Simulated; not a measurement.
# H8Li2B2, a composed functional: a self-consistent calculation at fixed positions

Program: an electronic-structure code (development build), plane waves with its own PAW datasets. The cell is strained, with displaced atoms. It was generated, and needn't be a real material.

## Input

Lengths are in Å, energies in eV and positions fractional. Keys for the starting density, mixing and convergence are left out.

```yaml
crystal:
  lattice:
    - [-6.453214, -0.075495, -0.086579]
    - [0.004459, -2.626846, 2.442535]
    - [0.066582, 2.697601, 2.513492]
  atoms:
    - { symbol: H, position: [0.750457, 0.193387, 0.760023] }
    - { symbol: H, position: [0.247968, 0.753998, 0.209515] }
    - { symbol: Li, position: [0.000732, 0.999223, 0.995068] }
    - { symbol: Li, position: [0.496513, 4.0e-06, 0.999095] }
    - { symbol: B, position: [0.746827, 0.013899, 0.480082] }
    - { symbol: B, position: [0.257422, 0.475076, 0.999919] }
    - { symbol: H, position: [0.902908, 0.825588, 0.46762] }
    - { symbol: H, position: [0.101405, 0.474659, 0.827137] }
    - { symbol: H, position: [0.599813, 0.818006, 0.470501] }
    - { symbol: H, position: [0.396911, 0.472098, 0.83007] }
    - { symbol: H, position: [0.745689, 0.238522, 0.248518] }
    - { symbol: H, position: [0.246147, 0.243584, 0.240208] }
kpoints:
  mp_grid: { grid: [3, 5, 5], shift: [0.5, 0.0, 0.5] }
magnetization:
  spin_polarized: false
scf:
  occupations: { method: fermi_dirac }
  lower_state_search: "off"
hamiltonian:
  pseudopotentials: { kind: paw }
  xc: { exchange: { b88: 0.66, rpw86: 0.34 }, correlation: lyp }
basis:
  ecutwfc: 420
```

## Result

- Free energy: -856.4695 eV per cell, -71.3725 eV per atom (its zero depends on the PAW datasets)
- Energy extrapolated to zero smearing: -856.4695 eV per cell
- Valence electrons: 20
- k-points at the start of the run: 38
- Spin: not polarised

Electrons near each atom are the smooth valence density's integral over a sphere (radii in Å: H 0.66, Li 1.40, B 1.15). The spheres may overlap, only waves up to 11 Å⁻¹ are summed, and the values aren't ionic charges.

| Atom | Electrons |
|---|---|
| H 1 | 0.84 |
| H 2 | 0.81 |
| Li 3 | 2.86 |
| Li 4 | 2.89 |
| B 5 | 3.77 |
| B 6 | 3.81 |
| H 7 | 0.81 |
| H 8 | 0.84 |
| H 9 | 0.83 |
| H 10 | 0.88 |
| H 11 | 0.81 |
| H 12 | 0.78 |

Long-wave Fourier components of the smooth valence density, as its integral over the cell times exp(-iG·r), in electrons:

| h k l | d, Å | Re | Im |
|---|---|---|---|
| 1 0 0 | 6.450 | -0.14 | -0.10 |
| 0 0 1 | 3.676 | 3.58 | -0.68 |
| 0 1 0 | 3.578 | 3.54 | -0.85 |
| 1 0 -1 | 3.244 | 0.28 | -4.98 |
| 2 0 0 | 3.225 | -1.56 | 0.05 |
| 1 0 1 | 3.145 | -0.39 | -4.68 |
| 1 -1 0 | 3.135 | -0.37 | 4.63 |
| 1 1 0 | 3.123 | 0.49 | 4.68 |
| 0 1 -1 | 2.661 | -0.42 | -0.06 |
| 1 1 -1 | 2.480 | 1.20 | 0.01 |
| 0 1 1 | 2.477 | 0.63 | -2.35 |
| 2 0 -1 | 2.469 | 2.95 | -1.41 |
| 1 -1 1 | 2.440 | -1.11 | 0.04 |
| 2 -1 0 | 2.401 | 2.88 | -1.75 |

This state isn't known to be the ground state.
